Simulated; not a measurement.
# Sc2Fe2O6, r2SCAN: a self-consistent calculation at fixed positions

Program: an electronic-structure code (development build), plane waves with its own PAW datasets. The cell is strained, with displaced atoms. It was generated, and needn't be a real material.

## Input

Lengths are in Å, energies in eV and positions fractional. Keys for the starting density, mixing and convergence are left out.

```yaml
crystal:
  lattice:
    - [2.577595, 4.444144, 0.012647]
    - [-2.541815, 4.423486, 0.012483]
    - [-0.01178, -2.942904, 4.584484]
  atoms:
    - { symbol: Sc, position: [0.239841, 0.187338, 0.592723] }
    - { symbol: Sc, position: [0.727039, 0.681554, 0.086522] }
    - { symbol: Fe, position: [0.967061, 0.00012, 0.96792] }
    - { symbol: Fe, position: [0.447572, 0.509447, 0.488941] }
    - { symbol: O, position: [0.148158, 0.388531, 0.350467] }
    - { symbol: O, position: [0.768467, 0.136663, 0.285986] }
    - { symbol: O, position: [0.459289, 0.74394, 0.315887] }
    - { symbol: O, position: [0.28772, 0.939173, 0.811583] }
    - { symbol: O, position: [0.871403, 0.701469, 0.832679] }
    - { symbol: O, position: [0.620933, 0.276997, 0.851653] }
kpoints:
  mp_grid: { grid: [4, 4, 4], shift: [0.5, 0.0, 0.5] }
magnetization:
  spin_polarized: false
scf:
  occupations: { method: fermi_dirac, width: 0.0417 }
  lower_state_search: "off"
hamiltonian:
  pseudopotentials: { kind: paw }
  xc: r2scan
basis:
  ecutwfc: 500
```

## Result

- Free energy: -16667.8858 eV per cell, -1666.7886 eV per atom (its zero depends on the PAW datasets)
- Energy extrapolated to zero smearing: -16667.8584 eV per cell
- Valence electrons: 90
- k-points at the start of the run: 32
- Spin: not polarised

Electrons near each atom are the smooth valence density's integral over a sphere (radii in Å: Sc 1.40, Fe 1.40, O 0.95). The spheres may overlap, only waves up to 11 Å⁻¹ are summed, and the values aren't ionic charges.

| Atom | Electrons |
|---|---|
| Sc 1 | 10.68 |
| Sc 2 | 10.25 |
| Fe 3 | 17.61 |
| Fe 4 | 16.74 |
| O 5 | 5.96 |
| O 6 | 5.68 |
| O 7 | 5.73 |
| O 8 | 5.74 |
| O 9 | 5.95 |
| O 10 | 5.89 |

Long-wave Fourier components of the smooth valence density, as the integral over the cell of the density times exp(-iG·r), in electrons:

| h k l | d, Å | Re | Im |
|---|---|---|---|
| 0 0 1 | 4.593 | 1.20 | 1.43 |
| 1 0 0 | 4.237 | -3.10 | 0.35 |
| 1 1 -1 | 4.214 | 3.14 | 0.43 |
| 0 1 0 | 4.210 | 1.49 | 0.32 |
| 1 1 0 | 3.738 | 12.6 | -1.95 |
| 1 0 -1 | 3.733 | 15.5 | 18.2 |
| 0 1 -1 | 3.714 | 18.2 | 2.58 |
| 1 0 1 | 2.728 | 23.1 | 22.4 |
| 0 1 1 | 2.720 | 21.6 | 16.5 |
| 1 1 -2 | 2.713 | 19.6 | -9.42 |
| 2 1 -1 | 2.569 | 15.5 | 3.85 |
| 1 -1 0 | 2.560 | 24.1 | 3.41 |
| 1 2 -1 | 2.551 | 17.1 | 1.17 |
| 1 1 1 | 2.346 | 0.68 | 0.06 |

This state isn't known to be the ground state. Spin polarisation was switched off, and a magnetic state may lie much lower.
